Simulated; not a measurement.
# Ga4Br4Te4, r2SCAN: a self-consistent calculation at fixed positions

Program: an electronic-structure code (development build), plane waves with its own PAW datasets. The cell is a known structure type with other elements put in, at an estimated volume, with no exact symmetry. It was generated, and needn't be a real material.

## Input

Lengths are in Å, energies in eV and positions fractional. Keys for the starting density, mixing and convergence are left out.

```yaml
crystal:
  lattice:
    - [6.14062767, 0.11651484, -0.00640625]
    - [0.2880212, 14.95811954, -0.353509]
    - [-0.00446871, -0.09975292, 4.24616092]
  atoms:
    - { symbol: Ga, position: [0.008074, 0.323517, 0.01975] }
    - { symbol: Ga, position: [0.989282, 0.681491, 0.982974] }
    - { symbol: Ga, position: [0.541738, 0.183778, 0.542613] }
    - { symbol: Ga, position: [0.471687, 0.807295, 0.585013] }
    - { symbol: Br, position: [0.257524, 0.429427, 0.977725] }
    - { symbol: Br, position: [0.719149, 0.569837, 0.068111] }
    - { symbol: Br, position: [0.803311, 0.069884, 0.519496] }
    - { symbol: Br, position: [0.208103, 0.944234, 0.52773] }
    - { symbol: Te, position: [0.296314, 0.168901, 0.998542] }
    - { symbol: Te, position: [0.786887, 0.851518, 0.955143] }
    - { symbol: Te, position: [0.721203, 0.345487, 0.567709] }
    - { symbol: Te, position: [0.258818, 0.67707, 0.484577] }
kpoints:
  mp_grid: { grid: [3, 2, 4], shift: [0.0, 0.5, 0.5] }
magnetization:
  spin_polarized: false
scf:
  occupations: { method: fermi_dirac }
  lower_state_search: "off"
hamiltonian:
  pseudopotentials: { kind: paw }
  xc: r2scan
basis:
  ecutwfc: 500
```

## Result

- Free energy: -54318.0143 eV per cell, -4526.5012 eV per atom (its zero depends on the PAW datasets)
- Energy extrapolated to zero smearing: -54318.0139 eV per cell
- Valence electrons: 144
- k-points at the start of the run: 12
- Spin: not polarised

Electrons near each atom are the smooth valence density's integral over a sphere (radii in Å: Ga 1.40, Br 1.40, Te 1.40). The spheres may overlap, only waves up to 11 Å⁻¹ are summed, and the values aren't ionic charges.

| Atom | Electrons |
|---|---|
| Ga 1 | 11.97 |
| Ga 2 | 11.87 |
| Ga 3 | 12.13 |
| Ga 4 | 11.95 |
| Br 5 | 6.15 |
| Br 6 | 6.05 |
| Br 7 | 6.12 |
| Br 8 | 6.05 |
| Te 9 | 14.12 |
| Te 10 | 14.02 |
| Te 11 | 14.09 |
| Te 12 | 14.21 |

Long-wave Fourier components of the smooth valence density, as its integral over the cell times exp(-iG·r), in electrons:

| h k l | d, Å | Re | Im |
|---|---|---|---|
| 0 1 0 | 14.938 | 0.13 | -0.14 |
| 0 2 0 | 7.469 | -41.4 | 2.36 |
| 1 0 0 | 6.137 | -1.52 | 0.95 |
| 1 1 0 | 5.755 | -8.49 | 6.43 |
| 1 -1 0 | 5.602 | -16.2 | -6.10 |
| 0 3 0 | 4.979 | 2.69 | -3.77 |
| 1 2 0 | 4.833 | -19.8 | 10.2 |
| 1 -2 0 | 4.655 | 29.6 | -1.09 |
| 0 0 1 | 4.243 | 1.93 | 15.2 |
| 0 1 -1 | 4.133 | -6.85 | -6.86 |
| 0 1 1 | 4.032 | -8.82 | 3.33 |
| 1 3 0 | 3.941 | 32.1 | -0.80 |
| 1 -3 0 | 3.796 | 41.4 | -2.46 |
| 0 2 -1 | 3.766 | 10.6 | 10.1 |

This state isn't known to be the ground state.
